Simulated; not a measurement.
# Hg5La, PBE: a self-consistent calculation at fixed positions

Program: an electronic-structure code (development build), plane waves with its own PAW datasets. The cell is a known structure type with other elements put in, then strained and with its atoms displaced. It was generated, and needn't be a real material.

## Input

Lengths are in Å, energies in eV and positions fractional. Keys for the starting density, mixing and convergence are left out.

```yaml
crystal:
  lattice:
    - [3.243483, 5.522217, -0.013684]
    - [-3.11752, 5.449492, -0.08273]
    - [0.05376, -0.043341, 5.006009]
  atoms:
    - { symbol: Hg, position: [0.33963, 0.370093, 0.009088] }
    - { symbol: Hg, position: [0.623025, 0.66824, 0.018056] }
    - { symbol: La, position: [0.021744, 0.973173, 0.027275] }
    - { symbol: Hg, position: [0.54233, 0.523996, 0.538253] }
    - { symbol: Hg, position: [0.485857, 0.00917, 0.512156] }
    - { symbol: Hg, position: [0.96496, 0.492502, 0.513757] }
kpoints:
  mp_grid: { grid: [3, 4, 4], shift: [0.5, 0.5, 0.0] }
magnetization:
  spin_polarized: false
scf:
  occupations: { method: fermi_dirac, width: 0.1051 }
  lower_state_search: "off"
hamiltonian:
  pseudopotentials: { kind: paw }
  xc: pbe
basis:
  ecutwfc: 420
```

## Result

- Free energy: -75317.2152 eV per cell, -12552.8692 eV per atom (its zero depends on the PAW datasets)
- Energy extrapolated to zero smearing: -75317.1400 eV per cell
- Valence electrons: 111
- k-points at the start of the run: 24
- Spin: not polarised

Electrons near each atom are the smooth valence density's integral over a sphere (radii in Å: Hg 1.40, La 1.40). The spheres may overlap, only waves up to 11 Å⁻¹ are summed, and the values aren't ionic charges.

| Atom | Electrons |
|---|---|
| Hg 1 | 18.54 |
| Hg 2 | 18.64 |
| La 3 | 8.06 |
| Hg 4 | 18.67 |
| Hg 5 | 18.53 |
| Hg 6 | 18.57 |

Long-wave Fourier components of the smooth valence density, as its integral over the cell times exp(-iG·r), in electrons:

| h k l | d, Å | Re | Im |
|---|---|---|---|
| 1 0 0 | 5.557 | -30.9 | 3.10 |
| 1 1 0 | 5.484 | -19.1 | -11.7 |
| 0 1 0 | 5.447 | -29.7 | 4.50 |
| 0 0 1 | 5.005 | -9.20 | 2.61 |
| 1 0 1 | 3.738 | 0.28 | -11.1 |
| 0 1 -1 | 3.737 | 1.49 | 5.45 |
| 1 1 -1 | 3.730 | 12.5 | 9.71 |
| 1 0 -1 | 3.700 | 1.78 | -6.03 |
| 1 1 1 | 3.664 | 14.3 | 10.7 |
| 0 1 1 | 3.635 | 2.52 | -0.72 |
| 2 1 0 | 3.202 | 19.4 | 5.97 |
| 1 -1 0 | 3.179 | 16.5 | -0.78 |
| 1 2 0 | 3.138 | 16.5 | 9.16 |
| 2 0 0 | 2.779 | 30.6 | -0.94 |

This state isn't known to be the ground state.
